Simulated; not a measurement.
# K2CdSe2O6, r2SCAN with spin-orbit coupling: a self-consistent calculation at fixed positions

Program: an electronic-structure code (development build), plane waves with its own PAW datasets. The cell is strained, with displaced atoms. It was generated, and needn't be a real material.

## Input

Lengths are in Å, energies in eV and positions fractional. Keys for the starting density, mixing and convergence are left out.

```yaml
crystal:
  lattice:
    - [5.625572, 0.007824, 0.015392]
    - [-2.80601, 4.858643, -0.017373]
    - [0.012546, -3.254087, 6.261567]
  atoms:
    - { symbol: K, position: [0.802343, 0.612565, 0.417572] }
    - { symbol: K, position: [0.192842, 0.397667, 0.586158] }
    - { symbol: Cd, position: [0.006864, 0.000273, 0.002039] }
    - { symbol: Se, position: [0.623565, 0.25249, 0.876557] }
    - { symbol: Se, position: [0.382846, 0.759548, 0.138768] }
    - { symbol: O, position: [0.751248, 0.026246, 0.764407] }
    - { symbol: O, position: [0.740957, 0.482899, 0.756321] }
    - { symbol: O, position: [0.273167, 0.023987, 0.762338] }
    - { symbol: O, position: [0.26363, 0.98006, 0.241472] }
    - { symbol: O, position: [0.726683, 0.982994, 0.242302] }
    - { symbol: O, position: [0.261816, 0.520515, 0.240978] }
kpoints:
  mp_grid: { grid: [4, 4, 3], shift: [0.5, 0.0, 0.5] }
magnetization:
  noncollinear: true
  spin_orbit: true
scf:
  occupations: { method: fermi_dirac }
hamiltonian:
  pseudopotentials: { kind: paw_fr }
  xc: r2scan
basis:
  ecutwfc: 500
```

## Result

- Free energy: -25704.6277 eV per cell, -2336.7843 eV per atom (its zero depends on the PAW datasets)
- Energy extrapolated to zero smearing: -25704.6277 eV per cell
- Valence electrons: 106
- k-points at the start of the run: 24
- Spin: spinor wavefunctions, with every site's spin moment under 0.01 μB

Electrons near each atom are the smooth valence density's integral over a sphere (radii in Å: K 1.40, Cd 1.40, Se 1.40, O 0.95). The spheres may overlap, only waves up to 11 Å⁻¹ are summed, and the values aren't ionic charges.

| Atom | Electrons |
|---|---|
| K 1 | 7.85 |
| K 2 | 7.84 |
| Cd 3 | 18.67 |
| Se 4 | 17.00 |
| Se 5 | 17.72 |
| O 6 | 5.79 |
| O 7 | 5.78 |
| O 8 | 5.80 |
| O 9 | 5.88 |
| O 10 | 5.85 |
| O 11 | 5.87 |

Long-wave Fourier components of the smooth valence density, as its integral over the cell times exp(-iG·r), in electrons:

| h k l | d, Å | Re | Im |
|---|---|---|---|
| 0 0 1 | 6.255 | 26.1 | -1.01 |
| 1 0 0 | 4.722 | -0.59 | -0.25 |
| 0 1 -1 | 4.712 | -0.66 | -0.03 |
| 1 -1 0 | 4.700 | -0.12 | -0.71 |
| 1 -1 1 | 4.330 | 17.9 | -0.57 |
| 1 0 -1 | 4.321 | 16.8 | -1.40 |
| 0 1 0 | 4.310 | 16.9 | -0.04 |
| 1 0 1 | 3.385 | -15.9 | 1.22 |
| 0 1 -2 | 3.383 | -16.2 | -1.47 |
| 1 -1 -1 | 3.365 | -15.8 | -2.11 |
| 0 0 2 | 3.127 | -9.95 | 0.12 |
| 1 -1 2 | 2.981 | 42.0 | -1.89 |
| 1 0 -2 | 2.970 | 41.8 | 1.24 |
| 0 1 1 | 2.965 | 42.9 | -2.08 |

This state isn't known to be the ground state.
